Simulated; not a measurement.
# Cd2C2O6, r2SCANh: a self-consistent calculation at fixed positions

Program: an electronic-structure code (development build), plane waves with its own PAW datasets. The cell is a known structure type with other elements put in, then strained and with its atoms displaced. It was generated, and needn't be a real material.

## Input

Lengths are in Å, energies in eV and positions fractional. Keys for the starting density, mixing and convergence are left out.

```yaml
crystal:
  lattice:
    - [5.015581, 0.011805, 0.11719]
    - [-2.497567, 4.243762, 0.104673]
    - [-2.392804, 1.590151, 4.529477]
  atoms:
    - { symbol: Cd, position: [0.361718, 0.620316, 0.076514] }
    - { symbol: Cd, position: [0.627185, 0.336943, 0.912386] }
    - { symbol: C, position: [0.147958, 0.828538, 0.463158] }
    - { symbol: C, position: [0.83533, 0.146907, 0.519914] }
    - { symbol: O, position: [0.563735, 0.834861, 0.700981] }
    - { symbol: O, position: [0.219542, 0.023842, 0.736589] }
    - { symbol: O, position: [0.974475, 0.455713, 0.736272] }
    - { symbol: O, position: [0.4501, 0.212326, 0.256521] }
    - { symbol: O, position: [0.80668, 0.962392, 0.2846] }
    - { symbol: O, position: [0.046969, 0.535129, 0.268827] }
kpoints:
  mp_grid: { grid: [3, 3, 2], shift: [0, 0, 0] }
magnetization:
  spin_polarized: false
scf:
  occupations: { method: gaussian, width: 0.0668 }
hamiltonian:
  pseudopotentials: { kind: paw }
  xc: r2scanh
basis:
  ecutwfc: 500
```

## Result

The hybrid ran on the mesh above. Its free energy and density were then corrected to a 4×5×4 mesh, by adding the change that an r2SCAN run showed between the two meshes.

- Free energy: -20428.1318 eV per cell, -2042.8132 eV per atom (its zero depends on the PAW datasets)
- Valence electrons: 84
- k-points at the start of the run: 10
- Spin: not polarised

Electrons near each atom are the smooth valence density's integral over a sphere (radii in Å: Cd 1.40, C 1.06, O 0.95). The spheres may overlap, only waves up to 11 Å⁻¹ are summed, and the values aren't ionic charges.

| Atom | Electrons |
|---|---|
| Cd 1 | 19.41 |
| Cd 2 | 19.26 |
| C 3 | 3.14 |
| C 4 | 3.25 |
| O 5 | 5.65 |
| O 6 | 5.63 |
| O 7 | 5.64 |
| O 8 | 5.70 |
| O 9 | 5.60 |
| O 10 | 5.59 |

Long-wave Fourier components of the smooth valence density, as its integral over the cell times exp(-iG·r), in electrons:

| h k l | d, Å | Re | Im |
|---|---|---|---|
| 0 0 1 | 4.520 | 18.5 | 0.64 |
| 1 0 0 | 4.214 | -15.3 | -1.13 |
| 1 -1 -1 | 4.106 | -14.9 | 2.59 |
| 0 1 0 | 3.960 | -12.8 | -2.87 |
| 0 1 1 | 3.727 | -12.6 | -0.87 |
| 1 -1 0 | 3.640 | -12.0 | 0.79 |
| 1 0 -1 | 3.516 | -11.8 | -0.83 |
| 1 0 1 | 2.777 | -23.2 | -2.90 |
| 1 -1 -2 | 2.663 | -20.8 | 4.08 |
| 0 1 -1 | 2.553 | -21.6 | -4.43 |
| 2 -1 -1 | 2.506 | 14.6 | -1.20 |
| 1 1 0 | 2.464 | 14.5 | 5.44 |
| 1 -2 -1 | 2.460 | 17.6 | -5.39 |
| 0 1 2 | 2.370 | 7.07 | 2.28 |

This state isn't known to be the ground state.
